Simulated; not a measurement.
# NaCrS2, r2SCAN: a self-consistent calculation at fixed positions

Program: an electronic-structure code (development build), plane waves with its own PAW datasets. The cell is strained, with displaced atoms. It was generated, and needn't be a real material.

## Input

Lengths are in Å, energies in eV and positions fractional. Keys for the starting density, mixing and convergence are left out.

```yaml
crystal:
  lattice:
    - [1.905466, 3.136755, -0.006204]
    - [-1.773943, 3.06082, -0.002208]
    - [-0.051147, -2.074733, 6.58117]
  atoms:
    - { symbol: Na, position: [0.501488, 0.501441, 0.482621] }
    - { symbol: Cr, position: [0.035252, 0.055906, 0.037064] }
    - { symbol: S, position: [0.187705, 0.316575, 0.780525] }
    - { symbol: S, position: [0.691507, 0.742989, 0.202668] }
kpoints:
  mp_grid: { grid: [6, 6, 3], shift: [0.5, 0.0, 0.0] }
magnetization:
  spin_polarized: true
scf:
  occupations: { method: cold, width: 0.0205 }
hamiltonian:
  pseudopotentials: { kind: paw }
  xc: r2scan
basis:
  ecutwfc: 500
```

## Result

- Free energy: -6687.0312 eV per cell, -1671.7578 eV per atom (its zero depends on the PAW datasets)
- Energy extrapolated to zero smearing: -6687.0312 eV per cell
- Valence electrons: 35
- k-points at the start of the run: 54
- Spin: collinear
- Total spin moment of the cell: about 3.0 μB

Electrons near each atom are the smooth valence density's integral over a sphere (radii in Å: Na 1.40, Cr 1.40, S 1.32). The spheres may overlap, only waves up to 11 Å⁻¹ are summed, and the values aren't ionic charges. The spin moments are the program's own, from other spheres that don't overlap.

| Atom | Electrons | Spin moment, μB |
|---|---|---|
| Na 1 | 8.33 | 0.00 |
| Cr 2 | 13.23 | 2.71 |
| S 3 | 5.28 | -0.10 |
| S 4 | 5.57 | -0.04 |

Long-wave Fourier components of the smooth valence density, as the integral over the cell of the density times exp(-iG·r), in electrons:

| h k l | d, Å | Re | Im |
|---|---|---|---|
| 0 0 1 | 6.578 | 6.57 | -3.58 |
| 0 0 2 | 3.289 | 10.0 | -3.49 |
| 1 0 0 | 3.178 | 2.64 | -1.97 |
| 0 1 0 | 3.068 | 0.90 | -2.91 |
| 1 0 -1 | 3.065 | 11.0 | -2.46 |
| 1 1 -1 | 3.061 | 2.08 | -2.33 |
| 0 1 -1 | 2.962 | 10.7 | -0.63 |
| 1 1 0 | 2.952 | 9.36 | -6.15 |
| 1 0 1 | 2.693 | 17.9 | -1.48 |
| 0 1 1 | 2.629 | 16.9 | -4.54 |
| 1 1 -2 | 2.626 | 18.4 | -2.05 |
| 1 0 -2 | 2.500 | 0.33 | 2.83 |
| 0 1 -2 | 2.440 | 1.25 | 2.51 |
| 1 1 1 | 2.433 | -1.99 | -6.71 |

This state isn't known to be the ground state.
